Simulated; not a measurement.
# KCdF3, a composed functional: a self-consistent calculation at fixed positions

Program: an electronic-structure code (development build), plane waves with its own PAW datasets. The cell is a known structure type with other elements put in, at an estimated volume. It was generated, and needn't be a real material.

## Input

Lengths are in Å, energies in eV and positions fractional. Keys for the starting density, mixing and convergence are left out.

```yaml
crystal:
  lattice:
    - [4.166949, 0.0, 0.0]
    - [0.0, 4.166949, 0.0]
    - [0.0, 0.0, 4.166949]
  atoms:
    - { symbol: K, position: [0.5, 0.5, 0.5] }
    - { symbol: Cd, position: [0.0, 0.0, 0.0] }
    - { symbol: F, position: [0.5, 0.0, 0.0] }
    - { symbol: F, position: [0.0, 0.5, 0.0] }
    - { symbol: F, position: [0.0, 0.0, 0.5] }
kpoints:
  mp_grid: { grid: [3, 3, 3], shift: [0, 0, 0] }
magnetization:
  spin_polarized: false
scf:
  occupations: { method: fermi_dirac }
hamiltonian:
  pseudopotentials: { kind: paw }
  xc:
    exchange: pbe
    correlation: pbe
    exx: { coeff: 0.259, omega: 0.207 }
basis:
  ecutwfc: 420
```

## Result

The hybrid ran on the mesh above. Its free energy and density were then corrected to a 4×4×4 mesh, by adding the change that a PBE run showed between the two meshes.

- Free energy: -12224.8271 eV per cell, -2444.9654 eV per atom (its zero depends on the PAW datasets)
- Valence electrons: 50
- k-points at the start of the run: 4
- Spin: not polarised

Electrons near each atom are the smooth valence density's integral over a sphere (radii in Å: K 1.40, Cd 1.40, F 0.96). The spheres may overlap, only waves up to 11 Å⁻¹ are summed, and the values aren't ionic charges.

| Atom | Electrons |
|---|---|
| K 1 | 7.82 |
| Cd 2 | 19.15 |
| F 3 | 6.80 |
| F 4 | 6.80 |
| F 5 | 6.80 |

Long-wave Fourier components of the smooth valence density, as its integral over the cell times exp(-iG·r), in electrons:

| h k l | d, Å | Re | Im |
|---|---|---|---|
| 0 0 1 | 4.167 | 15.8 | 0.00 |
| 0 1 0 | 4.167 | 15.8 | 0.00 |
| 1 0 0 | 4.167 | 15.8 | 0.00 |
| 0 1 1 | 2.946 | 12.8 | 0.00 |
| 0 1 -1 | 2.946 | 12.8 | 0.00 |
| 1 0 1 | 2.946 | 12.8 | 0.00 |
| 1 0 -1 | 2.946 | 12.8 | 0.00 |
| 1 1 0 | 2.946 | 12.8 | 0.00 |
| 1 -1 0 | 2.946 | 12.8 | 0.00 |
| 1 1 1 | 2.406 | -6.95 | 0.00 |
| 1 1 -1 | 2.406 | -6.95 | 0.00 |
| 1 -1 1 | 2.406 | -6.95 | 0.00 |
| 1 -1 -1 | 2.406 | -6.95 | 0.00 |
| 0 0 2 | 2.083 | 25.7 | 0.00 |

This state isn't known to be the ground state.
